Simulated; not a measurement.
# C4YSr, PBE: a self-consistent calculation at fixed positions

Program: an electronic-structure code (development build), plane waves with its own PAW datasets. The cell is a known structure type with other elements put in, at an estimated volume. It was generated, and needn't be a real material.

## Input

Lengths are in Å, energies in eV and positions fractional. Keys for the starting density, mixing and convergence are left out.

```yaml
crystal:
  lattice:
    - [4.056147, 0.0, 0.0]
    - [-2.028073, 3.512728, 0.0]
    - [0.0, 0.0, 6.456685]
  atoms:
    - { symbol: C, position: [0.6667, 0.3333, 0.22249] }
    - { symbol: C, position: [0.6666, 0.3333, 0.77751] }
    - { symbol: C, position: [0.3333, 0.6667, 0.30839] }
    - { symbol: C, position: [0.3334, 0.6667, 0.69161] }
    - { symbol: "Y", position: [0.0, 0.0, 0.0] }
    - { symbol: Sr, position: [0.0, 0.0, 0.5] }
kpoints:
  mp_grid: { grid: [5, 5, 3], shift: [0.0, 0.0, 0.5] }
magnetization:
  spin_polarized: false
scf:
  occupations: { method: cold, width: 0.2331 }
  lower_state_search: "off"
hamiltonian:
  pseudopotentials: { kind: paw }
  xc: pbe
basis:
  ecutwfc: 420
```

## Result

- Free energy: -8384.7427 eV per cell, -1397.4571 eV per atom (its zero depends on the PAW datasets)
- Energy extrapolated to zero smearing: -8384.7315 eV per cell
- Valence electrons: 37
- k-points at the start of the run: 24
- Spin: not polarised

Electrons near each atom are the smooth valence density's integral over a sphere (radii in Å: C 1.06, Y 1.40, Sr 1.40). The spheres may overlap, only waves up to 11 Å⁻¹ are summed, and the values aren't ionic charges.

| Atom | Electrons |
|---|---|
| C 1 | 3.25 |
| C 2 | 3.25 |
| C 3 | 3.22 |
| C 4 | 3.22 |
| Y 5 | 8.74 |
| Sr 6 | 8.24 |

Long-wave Fourier components of the smooth valence density, as its integral over the cell times exp(-iG·r), in electrons:

| h k l | d, Å | Re | Im |
|---|---|---|---|
| 0 0 1 | 6.457 | -0.54 | 0.00 |
| 0 1 0 | 3.513 | 6.24 | -0.08 |
| 1 -1 0 | 3.513 | 6.24 | -0.08 |
| 1 0 0 | 3.513 | 6.24 | 0.08 |
| 0 0 2 | 3.228 | 2.53 | 0.00 |
| 0 1 1 | 3.086 | 0.97 | -2.20 |
| 0 1 -1 | 3.086 | 0.97 | -2.20 |
| 1 -1 1 | 3.086 | 0.97 | -2.19 |
| 1 -1 -1 | 3.086 | 0.97 | -2.20 |
| 1 0 1 | 3.086 | 0.97 | 2.19 |
| 1 0 -1 | 3.086 | 0.97 | 2.20 |
| 0 1 2 | 2.377 | 9.84 | 0.52 |
| 0 1 -2 | 2.377 | 9.84 | 0.52 |
| 1 -1 2 | 2.377 | 9.84 | 0.52 |

This state isn't known to be the ground state.
